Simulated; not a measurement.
# HfGe2F6, a composed functional: a self-consistent calculation at fixed positions

Program: an electronic-structure code (development build), plane waves with its own PAW datasets. The cell is a known structure type with other elements put in, then strained and with its atoms displaced. It was generated, and needn't be a real material.

## Input

Lengths are in Å, energies in eV and positions fractional. Keys for the starting density, mixing and convergence are left out.

```yaml
crystal:
  lattice:
    - [2.872039, 4.951148, 0.045022]
    - [-2.86158, 4.94511, 0.014308]
    - [0.024033, 0.026803, 4.455148]
  atoms:
    - { symbol: Hf, position: [0.010687, 0.982315, 0.980292] }
    - { symbol: Ge, position: [0.324268, 0.337633, 0.678684] }
    - { symbol: Ge, position: [0.668208, 0.667555, 0.301272] }
    - { symbol: F, position: [0.167329, 0.671772, 0.205025] }
    - { symbol: F, position: [0.163744, 0.153704, 0.210731] }
    - { symbol: F, position: [0.679236, 0.156318, 0.20632] }
    - { symbol: F, position: [0.836849, 0.316862, 0.785896] }
    - { symbol: F, position: [0.321362, 0.843873, 0.790878] }
    - { symbol: F, position: [0.835618, 0.837915, 0.818012] }
kpoints:
  mp_grid: { grid: [4, 4, 4], shift: [0.0, 0.5, 0.0] }
magnetization:
  spin_polarized: false
scf:
  occupations: { method: fermi_dirac }
  lower_state_search: "off"
hamiltonian:
  pseudopotentials: { kind: paw }
  xc: { exchange: { slater: 0.89, rpw86: 0.11 }, correlation: pbe }
basis:
  ecutwfc: 420
```

## Result

- Free energy: -28556.2948 eV per cell, -3172.9216 eV per atom (its zero depends on the PAW datasets)
- Energy extrapolated to zero smearing: -28556.2160 eV per cell
- Valence electrons: 96
- k-points at the start of the run: 32
- Spin: not polarised

Electrons near each atom are the smooth valence density's integral over a sphere (radii in Å: Hf 1.40, Ge 1.40, F 0.96). The spheres may overlap, only waves up to 11 Å⁻¹ are summed, and the values aren't ionic charges.

| Atom | Electrons |
|---|---|
| Hf 1 | 26.55 |
| Ge 2 | 12.18 |
| Ge 3 | 12.16 |
| F 4 | 6.77 |
| F 5 | 6.71 |
| F 6 | 6.72 |
| F 7 | 6.74 |
| F 8 | 6.85 |
| F 9 | 6.85 |

Long-wave Fourier components of the smooth valence density, as its integral over the cell times exp(-iG·r), in electrons:

| h k l | d, Å | Re | Im |
|---|---|---|---|
| 1 0 0 | 4.965 | 18.3 | -1.77 |
| 0 1 0 | 4.957 | 18.2 | 2.52 |
| 1 1 0 | 4.948 | 17.6 | 0.85 |
| 0 0 1 | 4.455 | 23.0 | 1.76 |
| 1 0 1 | 3.341 | 31.7 | 3.34 |
| 1 1 1 | 3.330 | 16.9 | 3.56 |
| 0 1 -1 | 3.319 | 17.1 | 1.85 |
| 0 1 1 | 3.308 | 31.9 | 6.10 |
| 1 1 -1 | 3.291 | 30.4 | -1.46 |
| 1 0 -1 | 3.291 | 16.1 | -2.31 |
| 1 -1 0 | 2.867 | 24.5 | -1.99 |
| 2 1 0 | 2.862 | 24.7 | 0.00 |
| 1 2 0 | 2.857 | 24.7 | 1.21 |
| 2 0 0 | 2.483 | -9.68 | -2.35 |

This state isn't known to be the ground state.
